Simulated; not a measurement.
# Br6C2H2, r2SCAN: a self-consistent calculation at fixed positions

Program: an electronic-structure code (development build), plane waves with its own PAW datasets. The cell matches entry 1504396 of the Crystallography Open Database, at 1.014 times its volume per atom.

## Input

Lengths are in Å, energies in eV and positions fractional. Keys for the starting density, mixing and convergence are left out.

```yaml
crystal:
  lattice:
    - [3.175849, 5.500729, 0.0]
    - [-3.175849, 5.500729, 0.0]
    - [0.0, 0.0, 7.318179]
  atoms:
    - { symbol: Br, position: [0.69118, 0.94259, 0.0] }
    - { symbol: Br, position: [0.05741, 0.63377, 0.5] }
    - { symbol: Br, position: [0.36623, 0.69118, 0.0] }
    - { symbol: Br, position: [0.30882, 0.05741, 0.5] }
    - { symbol: Br, position: [0.94259, 0.36623, 0.0] }
    - { symbol: Br, position: [0.63377, 0.30882, 0.5] }
    - { symbol: C, position: [0.6667, 0.6666, 0.084] }
    - { symbol: C, position: [0.3334, 0.3333, 0.584] }
    - { symbol: H, position: [0.6667, 0.6666, 0.232] }
    - { symbol: H, position: [0.3334, 0.3333, 0.732] }
kpoints:
  mp_grid: { grid: [3, 3, 3], shift: [0.0, 0.0, 0.0] }
magnetization:
  spin_polarized: false
scf:
  occupations: { method: fermi_dirac }
  lower_state_search: "off"
hamiltonian:
  pseudopotentials: { kind: paw }
  xc: r2scan
basis:
  ecutwfc: 500
```

## Result

- Free energy: -17292.0032 eV per cell, -1729.2003 eV per atom (its zero depends on the PAW datasets)
- Energy extrapolated to zero smearing: -17292.0032 eV per cell
- Valence electrons: 52
- k-points at the start of the run: 14
- Spin: not polarised

Electrons near each atom are the smooth valence density's integral over a sphere (radii in Å: Br 1.40, C 1.06, H 0.66). The spheres may overlap, only waves up to 11 Å⁻¹ are summed, and the values aren't ionic charges.

| Atom | Electrons |
|---|---|
| Br 1 | 6.18 |
| Br 2 | 6.18 |
| Br 3 | 6.18 |
| Br 4 | 6.18 |
| Br 5 | 6.18 |
| Br 6 | 6.18 |
| C 7 | 4.05 |
| C 8 | 4.05 |
| H 9 | 0.88 |
| H 10 | 0.88 |

Long-wave Fourier components of the smooth valence density, as its integral over the cell times exp(-iG·r), in electrons:

| h k l | d, Å | Re | Im |
|---|---|---|---|
| 0 1 0 | 5.501 | -5.08 | 0.00 |
| 1 0 0 | 5.501 | -5.08 | 0.00 |
| 1 1 0 | 5.501 | -5.08 | 0.00 |
| 0 1 1 | 4.397 | 3.77 | 9.48 |
| 0 1 -1 | 4.397 | -3.77 | 9.48 |
| 1 0 1 | 4.397 | 3.77 | 9.48 |
| 1 0 -1 | 4.397 | -3.77 | 9.48 |
| 1 1 1 | 4.397 | -3.77 | -9.48 |
| 1 1 -1 | 4.397 | 3.77 | -9.48 |
| 0 0 2 | 3.659 | 23.6 | -5.20 |
| 1 -1 0 | 3.176 | -2.56 | 0.00 |
| 1 2 0 | 3.176 | -2.56 | 0.00 |
| 2 1 0 | 3.176 | -2.56 | 0.00 |
| 0 1 2 | 3.047 | -1.04 | 2.00 |

This state isn't known to be the ground state.
